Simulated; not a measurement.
# N4C4Na4S4, a composed functional: a self-consistent calculation at fixed positions

Program: an electronic-structure code (development build), plane waves with its own PAW datasets. The cell matches entry 2106749 of the Crystallography Open Database, at 0.989 times its volume per atom.

## Input

Lengths are in Å, energies in eV and positions fractional. Keys for the starting density, mixing and convergence are left out.

```yaml
crystal:
  lattice:
    - [4.020003, 0.0, 0.0]
    - [0.0, 5.580183, 0.0]
    - [0.0, 0.0, 13.226658]
  atoms:
    - { symbol: "N", position: [0.25, 0.70826, 0.06412] }
    - { symbol: "N", position: [0.25, 0.79174, 0.56412] }
    - { symbol: "N", position: [0.75, 0.29174, 0.93588] }
    - { symbol: "N", position: [0.75, 0.20826, 0.43588] }
    - { symbol: C, position: [0.25, 0.88101, 0.11421] }
    - { symbol: C, position: [0.25, 0.61899, 0.61421] }
    - { symbol: C, position: [0.75, 0.11899, 0.88579] }
    - { symbol: C, position: [0.75, 0.38101, 0.38579] }
    - { symbol: Na, position: [0.25, 0.93949, 0.39263] }
    - { symbol: Na, position: [0.25, 0.56051, 0.89263] }
    - { symbol: Na, position: [0.75, 0.06051, 0.60737] }
    - { symbol: Na, position: [0.75, 0.43949, 0.10737] }
    - { symbol: S, position: [0.25, 0.12013, 0.18592] }
    - { symbol: S, position: [0.25, 0.37987, 0.68592] }
    - { symbol: S, position: [0.75, 0.87987, 0.81408] }
    - { symbol: S, position: [0.75, 0.62013, 0.31408] }
kpoints:
  mp_grid: { grid: [5, 3, 2], shift: [0.5, 0.0, 0.5] }
magnetization:
  spin_polarized: false
scf:
  occupations: { method: fermi_dirac }
  lower_state_search: "off"
hamiltonian:
  pseudopotentials: { kind: paw }
  xc: { exchange: slater, correlation: lda }
basis:
  ecutwfc: 420
```

## Result

- Free energy: -11816.3444 eV per cell, -738.5215 eV per atom (its zero depends on the PAW datasets)
- Energy extrapolated to zero smearing: -11816.3444 eV per cell
- Valence electrons: 96
- k-points at the start of the run: 6
- Spin: not polarised

Electrons near each atom are the smooth valence density's integral over a sphere (radii in Å: N 1.02, C 1.06, Na 1.40, S 1.32). The spheres may overlap, only waves up to 11 Å⁻¹ are summed, and the values aren't ionic charges.

| Atom | Electrons |
|---|---|
| N 1 | 5.31 |
| N 2 | 5.31 |
| N 3 | 5.31 |
| N 4 | 5.31 |
| C 5 | 4.84 |
| C 6 | 4.84 |
| C 7 | 4.84 |
| C 8 | 4.84 |
| Na 9 | 8.29 |
| Na 10 | 8.29 |
| Na 11 | 8.29 |
| Na 12 | 8.29 |
| S 13 | 5.65 |
| S 14 | 5.65 |
| S 15 | 5.65 |
| S 16 | 5.65 |

Long-wave Fourier components of the smooth valence density, as its integral over the cell times exp(-iG·r), in electrons:

| h k l | d, Å | Re | Im |
|---|---|---|---|
| 0 0 2 | 6.613 | 8.00 | 0.00 |
| 0 1 1 | 5.141 | -14.8 | 0.00 |
| 0 1 -1 | 5.141 | -14.8 | 0.00 |
| 0 1 2 | 4.265 | 0.53 | 0.00 |
| 0 1 -2 | 4.265 | -0.53 | 0.00 |
| 0 1 3 | 3.459 | -2.92 | 0.00 |
| 0 1 -3 | 3.459 | -2.92 | 0.00 |
| 1 0 2 | 3.435 | -2.60 | 0.00 |
| 1 0 -2 | 3.435 | 2.60 | 0.00 |
| 0 0 4 | 3.307 | -35.3 | 0.00 |
| 1 1 0 | 3.262 | 22.8 | 0.00 |
| 1 -1 0 | 3.262 | -22.8 | 0.00 |
| 1 1 1 | 3.167 | -26.4 | 0.00 |
| 1 1 -1 | 3.167 | 26.4 | 0.00 |

This state isn't known to be the ground state.
